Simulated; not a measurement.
# Hf2Co4, r2SCAN with spin-orbit coupling: a self-consistent calculation at fixed positions

Program: an electronic-structure code (development build), plane waves with its own PAW datasets. The cell is a known structure type with other elements put in, at an estimated volume. It was generated, and needn't be a real material.

## Input

Lengths are in Å, energies in eV and positions fractional. Keys for the starting density, mixing and convergence are left out.

```yaml
crystal:
  lattice:
    - [0.0, 3.594221, 3.594221]
    - [3.594221, 0.0, 3.594221]
    - [3.594221, 3.594221, 0.0]
  atoms:
    - { symbol: Hf, position: [0.0, 0.0, 0.0] }
    - { symbol: Hf, position: [0.25, 0.25, 0.25] }
    - { symbol: Co, position: [0.625, 0.625, 0.625] }
    - { symbol: Co, position: [0.125, 0.625, 0.625] }
    - { symbol: Co, position: [0.625, 0.625, 0.125] }
    - { symbol: Co, position: [0.625, 0.125, 0.625] }
kpoints:
  mp_grid: { grid: [4, 4, 4], shift: [0.0, 0.0, 0.0] }
magnetization:
  noncollinear: true
  spin_orbit: true
scf:
  occupations: { method: fermi_dirac }
hamiltonian:
  pseudopotentials: { kind: paw_fr }
  xc: r2scan
basis:
  ecutwfc: 500
```

## Result

- Free energy: -51935.6678 eV per cell, -8655.9446 eV per atom (its zero depends on the PAW datasets)
- Energy extrapolated to zero smearing: -51935.4940 eV per cell
- Valence electrons: 120
- k-points at the start of the run: 8
- Spin: spinor wavefunctions, with every site's spin moment under 0.01 μB

Electrons near each atom are the smooth valence density's integral over a sphere (radii in Å: Hf 1.40, Co 1.39). The spheres may overlap, only waves up to 11 Å⁻¹ are summed, and the values aren't ionic charges.

| Atom | Electrons |
|---|---|
| Hf 1 | 23.81 |
| Hf 2 | 23.81 |
| Co 3 | 16.73 |
| Co 4 | 16.73 |
| Co 5 | 16.73 |
| Co 6 | 16.73 |

Long-wave Fourier components of the smooth valence density, as its integral over the cell times exp(-iG·r), in electrons:

| h k l | d, Å | Re | Im |
|---|---|---|---|
| 0 1 0 | 4.150 | 0.21 | -0.21 |
| 1 0 0 | 4.150 | 0.21 | -0.21 |
| 1 1 1 | 4.150 | 0.21 | 0.21 |
| 0 0 1 | 4.150 | 0.21 | -0.21 |
| 1 1 2 | 2.542 | 30.6 | 0.00 |
| 1 2 1 | 2.542 | 30.6 | 0.00 |
| 1 -1 0 | 2.542 | 30.6 | 0.00 |
| 2 1 1 | 2.542 | 30.6 | 0.00 |
| 0 1 -1 | 2.542 | 30.6 | 0.00 |
| 1 0 -1 | 2.542 | 30.6 | 0.00 |
| 0 1 2 | 2.167 | 27.7 | 27.7 |
| 0 2 1 | 2.167 | 27.7 | 27.7 |
| 1 0 2 | 2.167 | 27.7 | 27.7 |
| 1 2 0 | 2.167 | 27.7 | 27.7 |

A later search on this cell and these settings reached a lower state, so the state above isn't the ground state.
